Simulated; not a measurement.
# Tl2S4Cr2, r2SCAN +U: a self-consistent calculation at fixed positions

Program: an electronic-structure code (development build), plane waves with its own PAW datasets. The cell matches entry 1530653 of the Crystallography Open Database, at 1.046 times its volume per atom.

## Input

Lengths are in Å, energies in eV and positions fractional. Keys for the starting density, mixing and convergence are left out.

```yaml
crystal:
  lattice:
    - [0.0, 2.07386453, 14.83657952]
    - [3.59204797, 0.0, 0.0]
    - [0.0, -2.07387469, 7.41828976]
  atoms:
    - { symbol: Tl, position: [0.1667, 0.0, 0.1667] }
    - { symbol: Tl, position: [0.6667, 0.5, 0.1667] }
    - { symbol: S, position: [0.39, 0.0, 0.39] }
    - { symbol: S, position: [0.89, 0.5, 0.39] }
    - { symbol: Cr, position: [0.0, 0.0, 0.0] }
    - { symbol: Cr, position: [0.5, 0.5, 0.0] }
    - { symbol: S, position: [0.11, 0.5, 0.61] }
    - { symbol: S, position: [0.61, 0.0, 0.61] }
kpoints:
  mp_grid: { grid: [3, 5, 6], shift: [0.5, 0.5, 0.5] }
magnetization:
  spin_polarized: true
scf:
  occupations: { method: fermi_dirac }
hamiltonian:
  pseudopotentials: { kind: paw }
  xc: r2scan
  hubbard:
    projectors: all-electron-ortho-atomic
    sites: [{ species: Cr, l: d, u_eff: 6.79 }]
basis:
  ecutwfc: 500
```

## Result

- Free energy: -33305.5365 eV per cell, -4163.1921 eV per atom (its zero depends on the PAW datasets)
- Energy extrapolated to zero smearing: -33305.5251 eV per cell
- Valence electrons: 78
- k-points at the start of the run: 27
- Spin: collinear
- Total spin moment of the cell: about 6.0 μB

Electrons near each atom are the smooth valence density's integral over a sphere (radii in Å: Tl 1.40, S 1.32, Cr 1.40). The spheres may overlap, only waves up to 11 Å⁻¹ are summed, and the values aren't ionic charges. The spin moments are the program's own, from other spheres that don't overlap.

| Atom | Electrons | Spin moment, μB |
|---|---|---|
| Tl 1 | 11.17 | -0.02 |
| Tl 2 | 11.17 | -0.02 |
| S 3 | 5.43 | -0.28 |
| S 4 | 5.43 | -0.28 |
| Cr 5 | 13.31 | 3.31 |
| Cr 6 | 13.31 | 3.31 |
| S 7 | 5.43 | -0.28 |
| S 8 | 5.43 | -0.28 |

Long-wave Fourier components of the smooth valence density, as the integral over the cell of the density times exp(-iG·r), in electrons:

| h k l | d, Å | Re | Im |
|---|---|---|---|
| 2 0 1 | 7.418 | 13.1 | 0.02 |
| 4 0 2 | 3.709 | 29.9 | -0.02 |
| 0 0 1 | 3.081 | 17.5 | -12.4 |
| 1 1 0 | 3.081 | 17.5 | -12.4 |
| 1 -1 0 | 3.081 | 17.5 | -12.4 |
| 2 0 0 | 2.996 | 13.8 | -12.0 |
| 1 1 1 | 2.996 | 13.8 | -12.0 |
| 1 -1 1 | 2.996 | 13.8 | -12.0 |
| 2 0 2 | 2.715 | 3.11 | 10.8 |
| 3 1 1 | 2.715 | 3.11 | 10.8 |
| 3 -1 1 | 2.715 | 3.11 | 10.8 |
| 4 0 1 | 2.550 | 29.5 | 9.93 |
| 3 1 2 | 2.550 | 29.5 | 9.93 |
| 3 -1 2 | 2.550 | 29.5 | 9.93 |

This state isn't known to be the ground state.
